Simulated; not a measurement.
# Pb2Ba4H2O, PBE: a self-consistent calculation at fixed positions

Program: an electronic-structure code (development build), plane waves with its own PAW datasets. The cell is a crystal's, with a point defect. It was generated, and needn't be a real material.

## Input

Lengths are in Å, energies in eV and positions fractional. Keys for the starting density, mixing and convergence are left out.

```yaml
crystal:
  lattice:
    - [6.82328, 4.015536, -0.104155]
    - [-2.220011, 3.921286, -0.013044]
    - [-0.104502, -2.700077, 7.506105]
  atoms:
    - { symbol: Pb, position: [0.262926, 0.741072, 0.506599] }
    - { symbol: Pb, position: [0.745064, 0.243884, 0.506798] }
    - { symbol: Ba, position: [0.107107, 0.341818, 0.712688] }
    - { symbol: Ba, position: [0.618406, 0.873362, 0.713587] }
    - { symbol: Ba, position: [0.379823, 0.130793, 0.273081] }
    - { symbol: Ba, position: [0.889667, 0.616992, 0.265266] }
    - { symbol: H, position: [0.995923, 0.012591, 0.01466] }
    - { symbol: H, position: [0.503141, 0.463204, 0.995675] }
    - { symbol: O, position: [0.906649, 0.208992, 0.945307] }
kpoints:
  mp_grid: { grid: [3, 4, 3], shift: [0.0, 0.5, 0.5] }
magnetization:
  spin_polarized: false
scf:
  occupations: { method: fermi_dirac }
  lower_state_search: "off"
hamiltonian:
  pseudopotentials: { kind: paw }
  xc: pbe
basis:
  ecutwfc: 420
```

## Result

- Free energy: -48208.7909 eV per cell, -5356.5323 eV per atom (its zero depends on the PAW datasets)
- Energy extrapolated to zero smearing: -48208.6296 eV per cell
- Valence electrons: 76
- k-points at the start of the run: 18
- Spin: not polarised

Electrons near each atom are the smooth valence density's integral over a sphere (radii in Å: Pb 1.40, Ba 1.40, H 0.66, O 0.95). The spheres may overlap, only waves up to 11 Å⁻¹ are summed, and the values aren't ionic charges.

| Atom | Electrons |
|---|---|
| Pb 1 | 12.40 |
| Pb 2 | 12.39 |
| Ba 3 | 7.47 |
| Ba 4 | 7.50 |
| Ba 5 | 7.46 |
| Ba 6 | 7.43 |
| H 7 | 0.58 |
| H 8 | 0.56 |
| O 9 | 5.51 |

Long-wave Fourier components of the smooth valence density, as its integral over the cell times exp(-iG·r), in electrons:

| h k l | d, Å | Re | Im |
|---|---|---|---|
| 1 0 0 | 7.758 | 3.97 | 3.40 |
| 0 0 1 | 7.480 | -23.6 | 2.69 |
| 1 0 -1 | 6.016 | 7.47 | 1.82 |
| 1 0 1 | 4.918 | 3.73 | 4.52 |
| 0 1 -1 | 4.321 | -1.31 | -6.42 |
| 0 1 0 | 4.308 | 1.40 | -6.58 |
| 1 1 -1 | 3.896 | -13.7 | -5.62 |
| 2 0 0 | 3.879 | -12.4 | 5.78 |
| 1 -1 0 | 3.836 | -19.2 | 6.17 |
| 2 0 -1 | 3.763 | 4.16 | 4.43 |
| 0 0 2 | 3.740 | 5.95 | -0.38 |
| 1 1 0 | 3.700 | 4.90 | -4.04 |
| 1 0 -2 | 3.667 | 2.80 | -0.01 |
| 1 -1 1 | 3.664 | -2.02 | 1.68 |

This state isn't known to be the ground state.
